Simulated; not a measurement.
# PbNiF6, r2SCAN +U: a self-consistent calculation at fixed positions

Program: an electronic-structure code (development build), plane waves with its own PAW datasets. The cell is strained, with displaced atoms. It was generated, and needn't be a real material.

## Input

Lengths are in Å, energies in eV and positions fractional. Keys for the starting density, mixing and convergence are left out.

```yaml
crystal:
  lattice:
    - [2.669823, 4.595823, 0.021525]
    - [-2.52714, 4.513445, 0.050672]
    - [-0.073668, -2.999083, 4.722997]
  atoms:
    - { symbol: Pb, position: [0.510461, 0.486553, 0.46524], spin: 0.6 }
    - { symbol: Ni, position: [0.976095, 0.007696, 0.974061], spin: -3.11 }
    - { symbol: F, position: [0.25788, 0.611911, 0.73866], spin: 0.6 }
    - { symbol: F, position: [0.917311, 0.234471, 0.753472], spin: 0.6 }
    - { symbol: F, position: [0.655079, 0.874245, 0.774575], spin: 0.6 }
    - { symbol: F, position: [0.776256, 0.376, 0.225778], spin: 0.6 }
    - { symbol: F, position: [0.074147, 0.786187, 0.209398], spin: 0.6 }
    - { symbol: F, position: [0.387958, 0.100552, 0.234545], spin: 0.6 }
kpoints:
  mp_grid: { grid: [4, 4, 4], shift: [0.0, 0.0, 0.5] }
magnetization:
  spin_polarized: true
scf:
  occupations: { method: gaussian, width: 0.2177 }
  lower_state_search: "off"
hamiltonian:
  pseudopotentials: { kind: paw }
  xc: r2scan
  hubbard:
    projectors: all-electron-ortho-atomic
    sites: [{ species: Ni, l: d, u_eff: 1.14 }]
basis:
  ecutwfc: 500
```

## Result

- Free energy: -22623.7415 eV per cell, -2827.9677 eV per atom (its zero depends on the PAW datasets)
- Valence electrons: 74
- Spin: collinear
- Total spin moment of the cell: about -2.0 μB

Electrons near each atom are the smooth valence density's integral over a sphere (radii in Å: Pb 1.40, Ni 1.38, F 0.96). The spheres may overlap, only waves up to 11 Å⁻¹ are summed, and the values aren't ionic charges. The spin moments are the program's own, from other spheres that don't overlap.

| Atom | Electrons | Spin moment, μB |
|---|---|---|
| Pb 1 | 11.89 | -0.01 |
| Ni 2 | 18.07 | -1.66 |
| F 3 | 6.69 | -0.03 |
| F 4 | 6.73 | -0.04 |
| F 5 | 6.75 | -0.03 |
| F 6 | 6.73 | -0.04 |
| F 7 | 6.72 | -0.04 |
| F 8 | 6.71 | -0.03 |

Eigenvalues of the Hubbard occupation matrices (spin up; spin down):

- Ni 2 3d: 0.11 0.14 0.97 0.98 0.99; 0.96 0.97 1.00 1.00 1.00

Long-wave Fourier components of the smooth valence density, as its integral over the cell times exp(-iG·r), in electrons:

| h k l | d, Å | Re | Im |
|---|---|---|---|
| 0 0 1 | 4.746 | 9.29 | 0.59 |
| 1 0 0 | 4.353 | 8.84 | 4.24 |
| 1 1 -1 | 4.316 | 6.88 | 0.51 |
| 0 1 0 | 4.271 | 7.79 | -1.25 |
| 1 1 0 | 3.864 | 26.5 | 1.54 |
| 1 0 -1 | 3.852 | 26.5 | -1.52 |
| 0 1 -1 | 3.745 | 28.2 | -1.72 |
| 1 0 1 | 2.807 | 17.5 | 6.00 |
| 0 1 1 | 2.804 | 16.8 | 2.71 |
| 1 1 -2 | 2.783 | 15.4 | -1.66 |
| 2 1 -1 | 2.657 | 3.15 | 2.63 |
| 1 -1 0 | 2.597 | 7.99 | 2.29 |
| 1 2 -1 | 2.585 | 2.35 | -0.39 |
| 1 1 1 | 2.432 | 4.61 | 2.28 |

This state isn't known to be the ground state.
